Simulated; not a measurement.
# N4Be4Ca2, PBE: a self-consistent calculation at fixed positions

Program: an electronic-structure code (development build), plane waves with its own PAW datasets. The cell is strained, with displaced atoms. It was generated, and needn't be a real material.

## Input

Lengths are in Å, energies in eV and positions fractional. Keys for the starting density, mixing and convergence are left out.

```yaml
crystal:
  lattice:
    - [-2.811504, 2.700933, 3.33498]
    - [2.778436, -2.75614, 3.352878]
    - [2.846977, 2.791612, -3.379609]
  atoms:
    - { symbol: "N", position: [0.314663, 0.815202, 0.152805] }
    - { symbol: "N", position: [0.845323, 0.680283, 0.494925] }
    - { symbol: "N", position: [0.647541, 0.171722, 0.831054] }
    - { symbol: "N", position: [0.171131, 0.328108, 0.518829] }
    - { symbol: Be, position: [0.885409, 0.391498, 0.270218] }
    - { symbol: Be, position: [0.394242, 0.12638, 0.508513] }
    - { symbol: Be, position: [0.133379, 0.615033, 0.753672] }
    - { symbol: Be, position: [0.610818, 0.87942, 0.508634] }
    - { symbol: Ca, position: [0.246016, 0.254875, 0.009923] }
    - { symbol: Ca, position: [0.745828, 0.766902, 0.993757] }
kpoints:
  mp_grid: { grid: [4, 4, 5], shift: [0.5, 0.0, 0.0] }
magnetization:
  spin_polarized: false
scf:
  occupations: { method: fermi_dirac }
  lower_state_search: "off"
hamiltonian:
  pseudopotentials: { kind: paw }
  xc: pbe
basis:
  ecutwfc: 420
```

## Result

- Free energy: -5550.8610 eV per cell, -555.0861 eV per atom (its zero depends on the PAW datasets)
- Energy extrapolated to zero smearing: -5550.8610 eV per cell
- Valence electrons: 48
- k-points at the start of the run: 40
- Spin: not polarised

Electrons near each atom are the smooth valence density's integral over a sphere (radii in Å: N 1.02, Be 1.31, Ca 1.40). The spheres may overlap, only waves up to 11 Å⁻¹ are summed, and the values aren't ionic charges.

| Atom | Electrons |
|---|---|
| N 1 | 5.08 |
| N 2 | 5.05 |
| N 3 | 5.12 |
| N 4 | 5.09 |
| Be 5 | 3.80 |
| Be 6 | 4.22 |
| Be 7 | 4.10 |
| Be 8 | 3.79 |
| Ca 9 | 8.59 |
| Ca 10 | 8.59 |

Long-wave Fourier components of the smooth valence density, as the integral over the cell of the density times exp(-iG·r), in electrons:

| h k l | d, Å | Re | Im |
|---|---|---|---|
| 1 0 -1 | 4.325 | -0.24 | 0.38 |
| 0 1 0 | 4.284 | 0.34 | 0.25 |
| 0 1 -1 | 4.278 | -0.14 | 0.06 |
| 1 0 0 | 4.210 | 0.06 | -0.83 |
| 0 0 1 | 3.954 | 7.82 | 0.56 |
| 1 -1 0 | 3.905 | 7.65 | 0.58 |
| 1 1 -1 | 3.344 | 6.04 | 0.99 |
| 1 -1 -1 | 2.812 | 3.75 | 1.02 |
| 1 -1 1 | 2.746 | 3.56 | 0.70 |
| 1 1 -2 | 2.577 | -13.4 | 0.23 |
| 0 2 -1 | 2.546 | -12.4 | 0.94 |
| 2 0 -1 | 2.534 | -14.1 | -1.83 |
| 1 1 0 | 2.530 | -13.1 | 1.46 |
| 1 0 -2 | 2.368 | 9.30 | 0.13 |

This state isn't known to be the ground state.
